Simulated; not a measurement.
# Rh4Sr2, PBE: a self-consistent calculation at fixed positions

Program: an electronic-structure code (development build), plane waves with its own PAW datasets. The cell is strained, with displaced atoms. It was generated, and needn't be a real material.

## Input

Lengths are in Å, energies in eV and positions fractional. Keys for the starting density, mixing and convergence are left out.

```yaml
crystal:
  lattice:
    - [-0.001716, 3.841666, 3.839245]
    - [3.838808, -0.00178, 3.83931]
    - [3.839672, 3.842594, -0.002644]
  atoms:
    - { symbol: Rh, position: [0.654273, 0.610167, 0.600214] }
    - { symbol: Rh, position: [0.144354, 0.618802, 0.646695] }
    - { symbol: Rh, position: [0.630271, 0.628114, 0.103989] }
    - { symbol: Rh, position: [0.667305, 0.098733, 0.59364] }
    - { symbol: Sr, position: [0.98592, 0.991439, 0.009169] }
    - { symbol: Sr, position: [0.224796, 0.303313, 0.213125] }
kpoints:
  mp_grid: { grid: [4, 4, 4], shift: [0.5, 0.5, 0.5] }
magnetization:
  spin_polarized: false
scf:
  occupations: { method: fermi_dirac }
  lower_state_search: "off"
hamiltonian:
  pseudopotentials: { kind: paw }
  xc: pbe
basis:
  ecutwfc: 420
```

## Result

- Free energy: -32700.9602 eV per cell, -5450.1600 eV per atom (its zero depends on the PAW datasets)
- Energy extrapolated to zero smearing: -32700.8595 eV per cell
- Valence electrons: 88
- k-points at the start of the run: 32
- Spin: not polarised

Electrons near each atom are the smooth valence density's integral over a sphere (radii in Å: Rh 1.40, Sr 1.40). The spheres may overlap, only waves up to 11 Å⁻¹ are summed, and the values aren't ionic charges.

| Atom | Electrons |
|---|---|
| Rh 1 | 16.29 |
| Rh 2 | 16.29 |
| Rh 3 | 16.28 |
| Rh 4 | 16.26 |
| Sr 5 | 8.24 |
| Sr 6 | 8.26 |

Long-wave Fourier components of the smooth valence density, as its integral over the cell times exp(-iG·r), in electrons:

| h k l | d, Å | Re | Im |
|---|---|---|---|
| 0 0 1 | 4.437 | -11.5 | 11.3 |
| 0 1 0 | 4.436 | -14.4 | 13.9 |
| 1 0 0 | 4.436 | -7.63 | 16.3 |
| 1 1 1 | 4.433 | -13.7 | -10.7 |
| 1 0 1 | 3.843 | 1.21 | -2.54 |
| 1 1 0 | 3.841 | 0.53 | 1.85 |
| 0 1 1 | 3.840 | -4.02 | 0.13 |
| 0 1 -1 | 2.717 | 7.26 | 1.15 |
| 1 -1 0 | 2.717 | 8.16 | 4.93 |
| 1 0 -1 | 2.716 | 6.45 | -5.84 |
| 1 1 2 | 2.716 | 7.24 | -3.54 |
| 2 1 1 | 2.716 | 8.31 | 4.78 |
| 1 2 1 | 2.715 | 8.08 | -5.82 |
| 1 0 2 | 2.318 | 8.15 | 19.3 |

This state isn't known to be the ground state.
